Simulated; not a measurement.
# Sn4Zn4Zr2, PBE: a self-consistent calculation at fixed positions

Program: an electronic-structure code (development build), plane waves with its own PAW datasets. The cell is a known structure type with other elements put in, at an estimated volume. It was generated, and needn't be a real material.

## Input

Lengths are in Å, energies in eV and positions fractional. Keys for the starting density, mixing and convergence are left out.

```yaml
crystal:
  lattice:
    - [4.388268, 0.0, 0.0]
    - [0.0, 4.388268, 0.0]
    - [0.0, 0.0, 10.601082]
  atoms:
    - { symbol: Sn, position: [0.0, 0.5, 0.866] }
    - { symbol: Sn, position: [0.5, 0.0, 0.134] }
    - { symbol: Zn, position: [0.0, 0.5, 0.614] }
    - { symbol: Zn, position: [0.5, 0.0, 0.386] }
    - { symbol: Zr, position: [0.0, 0.5, 0.248] }
    - { symbol: Zr, position: [0.5, 0.0, 0.752] }
    - { symbol: Sn, position: [0.0, 0.0, 0.5] }
    - { symbol: Sn, position: [0.5, 0.5, 0.5] }
    - { symbol: Zn, position: [0.0, 0.0, 0.0] }
    - { symbol: Zn, position: [0.5, 0.5, 0.0] }
kpoints:
  mp_grid: { grid: [4, 4, 2], shift: [0.5, 0.5, 0.0] }
magnetization:
  spin_polarized: false
scf:
  occupations: { method: fermi_dirac }
  lower_state_search: "off"
hamiltonian:
  pseudopotentials: { kind: paw }
  xc: pbe
basis:
  ecutwfc: 420
```

## Result

- Free energy: -45737.0232 eV per cell, -4573.7023 eV per atom (its zero depends on the PAW datasets)
- Energy extrapolated to zero smearing: -45736.8980 eV per cell
- Valence electrons: 128
- k-points at the start of the run: 6
- Spin: not polarised

Electrons near each atom are the smooth valence density's integral over a sphere (radii in Å: Sn 1.40, Zn 1.40, Zr 1.40). The spheres may overlap, only waves up to 11 Å⁻¹ are summed, and the values aren't ionic charges.

| Atom | Electrons |
|---|---|
| Sn 1 | 12.48 |
| Sn 2 | 12.48 |
| Zn 3 | 11.70 |
| Zn 4 | 11.70 |
| Zr 5 | 9.75 |
| Zr 6 | 9.75 |
| Sn 7 | 12.58 |
| Sn 8 | 12.58 |
| Zn 9 | 11.42 |
| Zn 10 | 11.42 |

Long-wave Fourier components of the smooth valence density, as its integral over the cell times exp(-iG·r), in electrons:

| h k l | d, Å | Re | Im |
|---|---|---|---|
| 0 0 1 | 10.601 | -2.89 | 0.00 |
| 0 0 2 | 5.301 | 25.8 | 0.00 |
| 0 1 1 | 4.055 | 0.00 | -12.3 |
| 0 1 -1 | 4.055 | 0.00 | 12.3 |
| 1 0 1 | 4.055 | 0.00 | 12.3 |
| 1 0 -1 | 4.055 | 0.00 | -12.3 |
| 0 0 3 | 3.534 | -5.94 | 0.00 |
| 0 1 2 | 3.380 | 0.00 | 0.26 |
| 0 1 -2 | 3.380 | 0.00 | -0.26 |
| 1 0 2 | 3.380 | 0.00 | -0.26 |
| 1 0 -2 | 3.380 | 0.00 | 0.26 |
| 1 1 0 | 3.103 | -12.1 | 0.00 |
| 1 -1 0 | 3.103 | -12.1 | 0.00 |
| 1 1 1 | 2.978 | 2.28 | 0.00 |

This state isn't known to be the ground state.
